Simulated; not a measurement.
# Ru3S2C2, BLYP: a self-consistent calculation at fixed positions

Program: an electronic-structure code (development build), plane waves with its own PAW datasets. The cell is a known structure type with other elements put in, at an estimated volume. It was generated, and needn't be a real material.

## Input

Lengths are in Å, energies in eV and positions fractional. Keys for the starting density, mixing and convergence are left out.

```yaml
crystal:
  lattice:
    - [2.44514, 4.235103, 0.0]
    - [-2.44514, 4.235103, 0.0]
    - [0.0, -2.823399, 3.994267]
  atoms:
    - { symbol: Ru, position: [0.0, 0.0, 0.5] }
    - { symbol: Ru, position: [0.5, 0.0, 0.5] }
    - { symbol: Ru, position: [0.0, 0.5, 0.5] }
    - { symbol: S, position: [0.283, 0.283, 0.849] }
    - { symbol: S, position: [0.717, 0.717, 0.151] }
    - { symbol: C, position: [0.5, 0.5, 0.5] }
    - { symbol: C, position: [0.0, 0.0, 0.0] }
kpoints:
  mp_grid: { grid: [5, 5, 5], shift: [0.0, 0.0, 0.0] }
magnetization:
  spin_polarized: false
scf:
  occupations: { method: fermi_dirac }
  lower_state_search: "off"
hamiltonian:
  pseudopotentials: { kind: paw }
  xc: blyp
basis:
  ecutwfc: 420
```

## Result

- Free energy: -19976.8066 eV per cell, -2853.8295 eV per atom (its zero depends on the PAW datasets)
- Energy extrapolated to zero smearing: -19976.7011 eV per cell
- Valence electrons: 68
- k-points at the start of the run: 19
- Spin: not polarised

Electrons near each atom are the smooth valence density's integral over a sphere (radii in Å: Ru 1.40, S 1.32, C 1.06). The spheres may overlap, only waves up to 11 Å⁻¹ are summed, and the values aren't ionic charges.

| Atom | Electrons |
|---|---|
| Ru 1 | 16.49 |
| Ru 2 | 16.49 |
| Ru 3 | 16.49 |
| S 4 | 6.94 |
| S 5 | 6.94 |
| C 6 | 3.37 |
| C 7 | 3.37 |

Long-wave Fourier components of the smooth valence density, as its integral over the cell times exp(-iG·r), in electrons:

| h k l | d, Å | Re | Im |
|---|---|---|---|
| 0 0 1 | 3.994 | -31.2 | 0.00 |
| 0 1 0 | 3.993 | 10.3 | 0.00 |
| 1 0 0 | 3.993 | 10.3 | 0.00 |
| 1 1 -1 | 3.993 | 10.3 | 0.00 |
| 0 1 -1 | 3.458 | -11.5 | 0.00 |
| 1 0 -1 | 3.458 | -11.5 | 0.00 |
| 1 1 0 | 3.458 | -11.5 | 0.00 |
| 1 1 -2 | 2.446 | -1.91 | 0.00 |
| 0 1 1 | 2.446 | -1.91 | 0.00 |
| 1 0 1 | 2.446 | -1.91 | 0.00 |
| 1 -1 0 | 2.445 | -0.96 | 0.00 |
| 1 2 -1 | 2.445 | -0.96 | 0.00 |
| 2 1 -1 | 2.445 | -0.96 | 0.00 |
| 0 1 -2 | 2.086 | 4.56 | 0.00 |

This state isn't known to be the ground state.
